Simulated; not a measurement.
# Ge2BLi4, r2SCAN: a self-consistent calculation at fixed positions

Program: an electronic-structure code (development build), plane waves with its own PAW datasets. The cell is a slab in vacuum. It was generated, and needn't be a real material.

## Input

Lengths are in Å, energies in eV and positions fractional. Keys for the starting density, mixing and convergence are left out.

```yaml
crystal:
  lattice:
    - [6.892751, 0.0, 0.0]
    - [1.534588, -4.272826, 0.0]
    - [0.0, 0.0, 20.18270168]
  atoms:
    - { symbol: Ge, position: [0.172928, 0.38703, 0.49921726] }
    - { symbol: Ge, position: [0.74247, 0.609761, 0.46330278] }
    - { symbol: B, position: [0.348653, 0.80664, 0.44435747] }
    - { symbol: Li, position: [0.386002, 0.783378, 0.57884727] }
    - { symbol: Li, position: [0.992092, 0.959307, 0.55354247] }
    - { symbol: Li, position: [0.9615, 0.979021, 0.42115274] }
    - { symbol: Li, position: [0.542192, 0.198851, 0.52489381] }
kpoints:
  mp_grid: { grid: [3, 4, 1], shift: [0.5, 0.0, 0.0] }
magnetization:
  spin_polarized: false
scf:
  occupations: { method: fermi_dirac }
  lower_state_search: "off"
hamiltonian:
  pseudopotentials: { kind: paw }
  xc: r2scan
efield:
  axis: 3
  dipole_correction: true
basis:
  ecutwfc: 500
```

## Result

- Free energy: -9578.5437 eV per cell, -1368.3634 eV per atom (its zero depends on the PAW datasets)
- Energy extrapolated to zero smearing: -9578.4850 eV per cell
- Valence electrons: 43
- k-points at the start of the run: 7
- Spin: not polarised

Electrons near each atom are the smooth valence density's integral over a sphere (radii in Å: Ge 1.40, B 1.15, Li 1.40). The spheres may overlap, only waves up to 11 Å⁻¹ are summed, and the values aren't ionic charges.

| Atom | Electrons |
|---|---|
| Ge 1 | 12.69 |
| Ge 2 | 12.62 |
| B 3 | 2.07 |
| Li 4 | 2.43 |
| Li 5 | 2.46 |
| Li 6 | 2.46 |
| Li 7 | 2.62 |

Long-wave Fourier components of the smooth valence density, as its integral over the cell times exp(-iG·r), in electrons:

| h k l | d, Å | Re | Im |
|---|---|---|---|
| 0 0 1 | 20.183 | -41.0 | -2.87 |
| 0 0 2 | 10.091 | 35.7 | 5.41 |
| 0 0 3 | 6.728 | -28.3 | -7.30 |
| 1 0 0 | 6.487 | 4.41 | -0.88 |
| 1 0 1 | 6.176 | -1.30 | 0.10 |
| 1 0 -1 | 6.176 | -7.39 | 1.78 |
| 1 0 2 | 5.457 | -1.52 | 0.26 |
| 1 0 -2 | 5.457 | 9.80 | -2.59 |
| 0 0 4 | 5.046 | 20.5 | 8.34 |
| 1 0 3 | 4.670 | 3.74 | 0.10 |
| 1 0 -3 | 4.670 | -11.3 | 3.21 |
| 1 1 0 | 4.298 | -11.6 | -4.81 |
| 0 1 0 | 4.273 | -11.7 | 2.45 |
| 1 1 1 | 4.203 | 9.86 | 5.71 |

This state isn't known to be the ground state.
